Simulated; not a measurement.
# In4Ni2S8, revPBE: a self-consistent calculation at fixed positions

Program: an electronic-structure code (development build), plane waves with its own PAW datasets. The cell is a slab in vacuum. It was generated, and needn't be a real material.

## Input

Lengths are in Å, energies in eV and positions fractional. Keys for the starting density, mixing and convergence are left out.

```yaml
crystal:
  lattice:
    - [7.328304, 0.0, 0.0]
    - [0.004788, -7.411743, 0.0]
    - [0.0, 0.0, 21.20834926]
  atoms:
    - { symbol: In, position: [0.063358, 0.19394, 0.57922914] }
    - { symbol: In, position: [0.762222, 0.954943, 0.4619519] }
    - { symbol: In, position: [0.809822, 0.4449, 0.45675324] }
    - { symbol: In, position: [0.551576, 0.226899, 0.58033271] }
    - { symbol: Ni, position: [0.308008, 0.70053, 0.52688776], spin: 2.0 }
    - { symbol: Ni, position: [0.317962, 0.205507, 0.40078555], spin: 2.0 }
    - { symbol: S, position: [0.583765, 0.198997, 0.47725222] }
    - { symbol: S, position: [0.260559, 0.990349, 0.58093685] }
    - { symbol: S, position: [0.823012, 0.967062, 0.57140942] }
    - { symbol: S, position: [0.567425, 0.690015, 0.45697125] }
    - { symbol: S, position: [0.806449, 0.425281, 0.57422783] }
    - { symbol: S, position: [0.062871, 0.684489, 0.45427966] }
    - { symbol: S, position: [0.042713, 0.185287, 0.46094808] }
    - { symbol: S, position: [0.310951, 0.430163, 0.59921445] }
kpoints:
  mp_grid: { grid: [3, 3, 1], shift: [0.5, 0.0, 0.0] }
magnetization:
  spin_polarized: true
scf:
  occupations: { method: fermi_dirac, width: 0.0683 }
hamiltonian:
  pseudopotentials: { kind: paw }
  xc: revpbe
efield:
  axis: 3
  dipole_correction: true
  amplitude: -0.116
basis:
  ecutwfc: 420
```

## Result

- Free energy: -41335.2792 eV per cell, -2952.5199 eV per atom (its zero depends on the PAW datasets)
- Energy extrapolated to zero smearing: -41335.2070 eV per cell
- Valence electrons: 136
- k-points at the start of the run: 5
- Spin: collinear
- Total spin moment of the cell: about 3.6 μB

Electrons near each atom are the smooth valence density's integral over a sphere (radii in Å: In 1.40, Ni 1.38, S 1.32). The spheres may overlap, only waves up to 11 Å⁻¹ are summed, and the values aren't ionic charges. The spin moments are the program's own, from other spheres that don't overlap.

| Atom | Electrons | Spin moment, μB |
|---|---|---|
| In 1 | 11.90 | 0.01 |
| In 2 | 11.69 | 0.00 |
| In 3 | 11.53 | 0.00 |
| In 4 | 11.77 | 0.00 |
| Ni 5 | 17.13 | 1.29 |
| Ni 6 | 16.96 | 1.04 |
| S 7 | 5.71 | 0.04 |
| S 8 | 5.54 | 0.10 |
| S 9 | 5.40 | 0.06 |
| S 10 | 5.33 | 0.09 |
| S 11 | 5.42 | 0.04 |
| S 12 | 5.18 | 0.25 |
| S 13 | 5.36 | 0.07 |
| S 14 | 5.33 | 0.12 |

Long-wave Fourier components of the smooth valence density, as its integral over the cell times exp(-iG·r), in electrons:

| h k l | d, Å | Re | Im |
|---|---|---|---|
| 0 0 1 | 21.208 | -123 | 4.58 |
| 0 0 2 | 10.604 | 88.4 | -6.92 |
| 0 1 0 | 7.412 | 5.91 | -26.1 |
| 1 0 0 | 7.328 | -5.68 | -9.03 |
| 0 0 3 | 7.069 | -44.3 | 6.05 |
| 0 1 1 | 6.997 | -4.11 | 19.6 |
| 0 1 -1 | 6.997 | -5.44 | 20.3 |
| 1 0 1 | 6.926 | 5.26 | 7.32 |
| 1 0 -1 | 6.926 | 3.88 | 4.68 |
| 0 1 2 | 6.075 | 0.50 | -4.09 |
| 0 1 -2 | 6.075 | 2.95 | -4.30 |
| 1 0 2 | 6.029 | -4.89 | -0.08 |
| 1 0 -2 | 6.029 | 1.25 | 3.06 |
| 0 0 4 | 5.302 | 4.25 | -2.61 |

This state isn't known to be the ground state.
